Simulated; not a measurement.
# P4Cu2Y2Lu2Cl2O4H4, PBE: a self-consistent calculation at fixed positions

Program: an electronic-structure code (development build), plane waves with its own PAW datasets. The cell is a stack of two films. It was generated, and needn't be a real material.

## Input

Lengths are in Å, energies in eV and positions fractional. Keys for the starting density, mixing and convergence are left out.

```yaml
crystal:
  lattice:
    - [3.729364, 0.087581, 0.002841]
    - [-0.21021, -8.843561, 0.107776]
    - [0.007232, -0.114317, 9.811355]
  atoms:
    - { symbol: P, position: [0.406802, 0.489078, 0.119001] }
    - { symbol: P, position: [0.909464, 0.494752, 0.344636] }
    - { symbol: Cu, position: [0.398826, 0.993597, 0.114392] }
    - { symbol: Cu, position: [0.904545, 0.987775, 0.351734] }
    - { symbol: "Y", position: [0.387435, 0.255592, 0.352648] }
    - { symbol: "Y", position: [0.886864, 0.724529, 0.115751] }
    - { symbol: P, position: [0.399802, 0.83237, 0.347898] }
    - { symbol: P, position: [0.909969, 0.15044, 0.119273] }
    - { symbol: Lu, position: [0.493649, 0.773401, 0.631119] }
    - { symbol: Lu, position: [0.984748, 0.39808, 0.797831] }
    - { symbol: Cl, position: [0.965224, 0.913684, 0.805172] }
    - { symbol: Cl, position: [0.457361, 0.24626, 0.623588] }
    - { symbol: O, position: [0.992764, 0.577423, 0.621644] }
    - { symbol: O, position: [0.488868, 0.581148, 0.804751] }
    - { symbol: H, position: [0.975929, 0.517617, 0.543575] }
    - { symbol: H, position: [0.479107, 0.651232, 0.884684] }
    - { symbol: O, position: [0.993367, 0.917893, 0.535954] }
    - { symbol: O, position: [0.472262, 0.245645, 0.892059] }
    - { symbol: H, position: [0.96438, 0.042666, 0.557717] }
    - { symbol: H, position: [0.488675, 0.119984, 0.87982] }
kpoints:
  mp_grid: { grid: [5, 2, 2], shift: [0.0, 0.5, 0.0] }
magnetization:
  spin_polarized: false
scf:
  occupations: { method: fermi_dirac }
  lower_state_search: "off"
hamiltonian:
  pseudopotentials: { kind: paw }
  xc: pbe
basis:
  ecutwfc: 420
```

## Result

- Free energy: -57937.3210 eV per cell, -2896.8661 eV per atom (its zero depends on the PAW datasets)
- Energy extrapolated to zero smearing: -57937.2160 eV per cell
- Valence electrons: 172
- k-points at the start of the run: 10
- Spin: not polarised

Electrons near each atom are the smooth valence density's integral over a sphere (radii in Å: P 1.39, Cu 1.40, Y 1.40, Lu 1.40, Cl 1.28, O 0.95, H 0.66). The spheres may overlap, only waves up to 11 Å⁻¹ are summed, and the values aren't ionic charges.

| Atom | Electrons |
|---|---|
| P 1 | 4.22 |
| P 2 | 4.29 |
| Cu 3 | 18.57 |
| Cu 4 | 18.94 |
| Y 5 | 8.87 |
| Y 6 | 8.86 |
| P 7 | 4.47 |
| P 8 | 4.30 |
| Lu 9 | 22.70 |
| Lu 10 | 22.64 |
| Cl 11 | 6.22 |
| Cl 12 | 6.27 |
| O 13 | 5.87 |
| O 14 | 5.80 |
| H 15 | 1.15 |
| H 16 | 0.95 |
| O 17 | 5.73 |
| O 18 | 5.66 |
| H 19 | 0.72 |
| H 20 | 0.73 |

Long-wave Fourier components of the smooth valence density, as its integral over the cell times exp(-iG·r), in electrons:

| h k l | d, Å | Re | Im |
|---|---|---|---|
| 0 0 1 | 9.809 | -9.47 | 11.8 |
| 0 1 0 | 8.834 | 15.9 | 10.5 |
| 0 1 1 | 6.644 | -9.74 | -53.2 |
| 0 1 -1 | 6.488 | -3.57 | 23.8 |
| 0 0 2 | 4.905 | -25.7 | -10.7 |
| 0 2 0 | 4.417 | 10.2 | 25.5 |
| 0 1 2 | 4.332 | 50.6 | -2.31 |
| 0 1 -2 | 4.245 | -20.4 | 16.3 |
| 0 2 1 | 4.064 | -4.21 | -29.4 |
| 0 2 -1 | 3.992 | 28.3 | 17.7 |
| 1 0 0 | 3.726 | 0.32 | -0.48 |
| 1 -1 0 | 3.493 | -3.63 | 8.33 |
| 1 0 1 | 3.486 | -4.24 | -6.05 |
| 1 0 -1 | 3.481 | -3.83 | -5.98 |

This state isn't known to be the ground state.
